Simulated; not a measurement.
# Y4Si8Pt8, r2SCAN: a self-consistent calculation at fixed positions

Program: an electronic-structure code (development build), plane waves with its own PAW datasets. The cell is strained, with displaced atoms. It was generated, and needn't be a real material.

## Input

Lengths are in Å, energies in eV and positions fractional. Keys for the starting density, mixing and convergence are left out.

```yaml
crystal:
  lattice:
    - [2.139089, 2.152952, 4.946721]
    - [6.206248, -2.078177, -4.888958]
    - [2.108355, 6.341204, -4.88381]
  atoms:
    - { symbol: "Y", position: [0.017236, 0.013478, 0.978041] }
    - { symbol: "Y", position: [0.505555, 0.498506, 0.998793] }
    - { symbol: "Y", position: [0.786983, 0.250982, 0.506064] }
    - { symbol: "Y", position: [0.272735, 0.765151, 0.493317] }
    - { symbol: Si, position: [0.222397, 0.162129, 0.318938] }
    - { symbol: Si, position: [0.717671, 0.662081, 0.298048] }
    - { symbol: Si, position: [0.983361, 0.399062, 0.832636] }
    - { symbol: Si, position: [0.467075, 0.897537, 0.815732] }
    - { symbol: Si, position: [0.503677, 0.082699, 0.190977] }
    - { symbol: Si, position: [0.043237, 0.592962, 0.193858] }
    - { symbol: Si, position: [0.253135, 0.326223, 0.699721] }
    - { symbol: Si, position: [0.789933, 0.846041, 0.67394] }
    - { symbol: Pt, position: [0.190371, 0.066365, 0.633552] }
    - { symbol: Pt, position: [0.663412, 0.557859, 0.610569] }
    - { symbol: Pt, position: [0.955362, 0.317815, 0.139384] }
    - { symbol: Pt, position: [0.41313, 0.799418, 0.127229] }
    - { symbol: Pt, position: [0.578926, 0.193899, 0.881547] }
    - { symbol: Pt, position: [0.072513, 0.675138, 0.888281] }
    - { symbol: Pt, position: [0.325594, 0.448734, 0.378405] }
    - { symbol: Pt, position: [0.81204, 0.928802, 0.376253] }
kpoints:
  mp_grid: { grid: [4, 3, 3], shift: [0.5, 0.5, 0.5] }
magnetization:
  spin_polarized: false
scf:
  occupations: { method: gaussian, width: 0.2723 }
  lower_state_search: "off"
hamiltonian:
  pseudopotentials: { kind: paw }
  xc: r2scan
basis:
  ecutwfc: 500
```

## Result

- Free energy: -120866.2946 eV per cell, -6043.3147 eV per atom (its zero depends on the PAW datasets)
- Energy extrapolated to zero smearing: -120866.1238 eV per cell
- Valence electrons: 220
- k-points at the start of the run: 18
- Spin: not polarised

Electrons near each atom are the smooth valence density's integral over a sphere (radii in Å: Y 1.40, Si 1.40, Pt 1.40). The spheres may overlap, only waves up to 11 Å⁻¹ are summed, and the values aren't ionic charges.

| Atom | Electrons |
|---|---|
| Y 1 | 8.83 |
| Y 2 | 8.79 |
| Y 3 | 8.80 |
| Y 4 | 8.80 |
| Si 5 | 3.83 |
| Si 6 | 3.91 |
| Si 7 | 3.91 |
| Si 8 | 3.72 |
| Si 9 | 3.68 |
| Si 10 | 4.18 |
| Si 11 | 3.94 |
| Si 12 | 3.81 |
| Pt 13 | 17.39 |
| Pt 14 | 17.20 |
| Pt 15 | 17.33 |
| Pt 16 | 17.42 |
| Pt 17 | 17.25 |
| Pt 18 | 17.33 |
| Pt 19 | 17.36 |
| Pt 20 | 17.32 |

Long-wave Fourier components of the smooth valence density, as the integral over the cell of the density times exp(-iG·r), in electrons:

| h k l | d, Å | Re | Im |
|---|---|---|---|
| 0 0 1 | 7.747 | -0.25 | -1.82 |
| 0 1 0 | 7.290 | -3.41 | 0.06 |
| 0 1 1 | 6.491 | 3.06 | 2.61 |
| 1 0 0 | 5.489 | -0.40 | -5.61 |
| 1 -1 0 | 5.205 | 0.55 | 5.34 |
| 1 -1 -1 | 4.923 | -86.2 | -4.99 |
| 0 1 -1 | 4.602 | -5.32 | -4.24 |
| 1 0 -1 | 4.505 | 3.77 | -3.42 |
| 1 0 1 | 4.454 | 2.21 | -4.42 |
| 0 1 2 | 4.017 | -4.28 | 4.28 |
| 1 -1 1 | 3.896 | 9.45 | -1.01 |
| 0 0 2 | 3.874 | 18.4 | 2.67 |
| 1 1 0 | 3.860 | 21.1 | -4.77 |
| 0 2 1 | 3.822 | 14.6 | -1.86 |

This state isn't known to be the ground state.
